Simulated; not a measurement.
# FeCl2, PBE with spin-orbit coupling: a self-consistent calculation at fixed positions

Program: an electronic-structure code (development build), plane waves with its own PAW datasets. The cell matches entry 9016549 of the Crystallography Open Database, at 0.996 times its volume per atom.

## Input

Lengths are in Å, energies in eV and positions fractional. Keys for the starting density, mixing and convergence are left out.

```yaml
crystal:
  lattice:
    - [1.789951, 3.100285, 0.0]
    - [-1.789951, 3.100285, 0.0]
    - [0.0, 0.0, 5.726845]
  atoms:
    - { symbol: Fe, position: [0.0, 0.0, 0.0], spin: 4, spin_axis: [0.0, 0.0, 1.0] }
    - { symbol: Cl, position: [0.33333, 0.33334, 0.2393] }
    - { symbol: Cl, position: [0.66667, 0.66666, 0.7607] }
kpoints:
  mp_grid: { grid: [6, 6, 3], shift: [0.0, 0.0, 0.5] }
magnetization:
  noncollinear: true
  spin_orbit: true
scf:
  occupations: { method: fermi_dirac }
hamiltonian:
  pseudopotentials: { kind: paw_fr }
  xc: pbe
basis:
  ecutwfc: 420
```

## Result

- Free energy: -6641.8424 eV per cell, -2213.9475 eV per atom (its zero depends on the PAW datasets)
- Energy extrapolated to zero smearing: -6641.7978 eV per cell
- Valence electrons: 30
- k-points at the start of the run: 17
- Spin: spinor wavefunctions
- Total spin moment of the cell: about (0.0, 0.0, 4.0) μB

Electrons near each atom are the smooth valence density's integral over a sphere (radii in Å: Fe 1.40, Cl 1.28). The spheres may overlap, only waves up to 11 Å⁻¹ are summed, and the values aren't ionic charges. The spin moments are the program's own, under a smooth weight round each atom that overlaps its neighbours', so an atom can show some of a neighbour's spin and they needn't add up to the total.

| Atom | Electrons | Spin moment (x, y, z), μB |
|---|---|---|
| Fe 1 | 15.12 | 0.00, 0.00, 3.36 |
| Cl 2 | 6.25 | 0.00, 0.00, 0.19 |
| Cl 3 | 6.25 | 0.00, 0.00, 0.19 |

Long-wave Fourier components of the smooth valence density, as the integral over the cell of the density times exp(-iG·r), in electrons:

| h k l | d, Å | Re | Im |
|---|---|---|---|
| 0 0 1 | 5.727 | 15.0 | 0.00 |
| 0 1 0 | 3.100 | 7.83 | 0.00 |
| 1 1 0 | 3.100 | 7.83 | 0.00 |
| 1 0 0 | 3.100 | 7.83 | 0.00 |
| 0 0 2 | 2.863 | 4.60 | 0.00 |
| 0 1 1 | 2.726 | 5.26 | 0.00 |
| 0 1 -1 | 2.726 | 15.7 | 0.00 |
| 1 1 1 | 2.726 | 15.7 | 0.00 |
| 1 1 -1 | 2.726 | 5.26 | 0.00 |
| 1 0 1 | 2.726 | 5.26 | 0.00 |
| 1 0 -1 | 2.726 | 15.7 | 0.00 |
| 0 1 2 | 2.103 | 10.0 | 0.00 |
| 0 1 -2 | 2.103 | 10.9 | 0.00 |
| 1 0 2 | 2.103 | 10.0 | 0.00 |

This state isn't known to be the ground state.
